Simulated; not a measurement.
# LuSn3, r2SCAN: a self-consistent calculation at fixed positions

Program: an electronic-structure code (development build), plane waves with its own PAW datasets. The cell is a known structure type with other elements put in, then strained and with its atoms displaced. It was generated, and needn't be a real material.

## Input

Lengths are in Å, energies in eV and positions fractional. Keys for the starting density, mixing and convergence are left out.

```yaml
crystal:
  lattice:
    - [0.05566, 3.634435, 3.67732]
    - [3.564878, 0.055672, 3.677308]
    - [3.606516, 3.676062, 0.014034]
  atoms:
    - { symbol: Lu, position: [0.00176, 0.002351, 0.998758] }
    - { symbol: Sn, position: [0.225009, 0.244523, 0.262055] }
    - { symbol: Sn, position: [0.743701, 0.755761, 0.744595] }
    - { symbol: Sn, position: [0.513937, 0.489504, 0.497257] }
kpoints:
  mp_grid: { grid: [4, 4, 4], shift: [0.5, 0.5, 0.5] }
magnetization:
  spin_polarized: false
scf:
  occupations: { method: gaussian, width: 0.0463 }
  lower_state_search: "off"
hamiltonian:
  pseudopotentials: { kind: paw }
  xc: r2scan
basis:
  ecutwfc: 500
```

## Result

- Free energy: -32859.3149 eV per cell, -8214.8287 eV per atom (its zero depends on the PAW datasets)
- Energy extrapolated to zero smearing: -32859.3127 eV per cell
- Valence electrons: 67
- k-points at the start of the run: 32
- Spin: not polarised

Electrons near each atom are the smooth valence density's integral over a sphere (radii in Å: Lu 1.40, Sn 1.40). The spheres may overlap, only waves up to 11 Å⁻¹ are summed, and the values aren't ionic charges.

| Atom | Electrons |
|---|---|
| Lu 1 | 22.87 |
| Sn 2 | 12.36 |
| Sn 3 | 12.36 |
| Sn 4 | 12.26 |

Long-wave Fourier components of the smooth valence density, as the integral over the cell of the density times exp(-iG·r), in electrons:

| h k l | d, Å | Re | Im |
|---|---|---|---|
| 1 1 1 | 4.226 | 8.97 | -0.40 |
| 0 0 1 | 4.205 | 8.64 | 0.01 |
| 0 1 0 | 4.139 | 10.5 | -0.97 |
| 1 0 0 | 4.139 | 11.0 | 0.77 |
| 1 1 0 | 3.670 | 9.59 | -2.56 |
| 1 0 1 | 3.626 | 9.43 | -2.20 |
| 0 1 1 | 3.557 | 9.32 | 1.05 |
| 2 1 1 | 2.584 | 36.4 | 1.35 |
| 0 1 -1 | 2.575 | 36.6 | 0.27 |
| 1 1 2 | 2.574 | 36.6 | 0.71 |
| 1 2 1 | 2.559 | 36.3 | 0.97 |
| 1 0 -1 | 2.549 | 36.1 | 0.63 |
| 1 -1 0 | 2.506 | 35.6 | 0.37 |
| 2 2 1 | 2.215 | 9.41 | -0.18 |

This state isn't known to be the ground state.
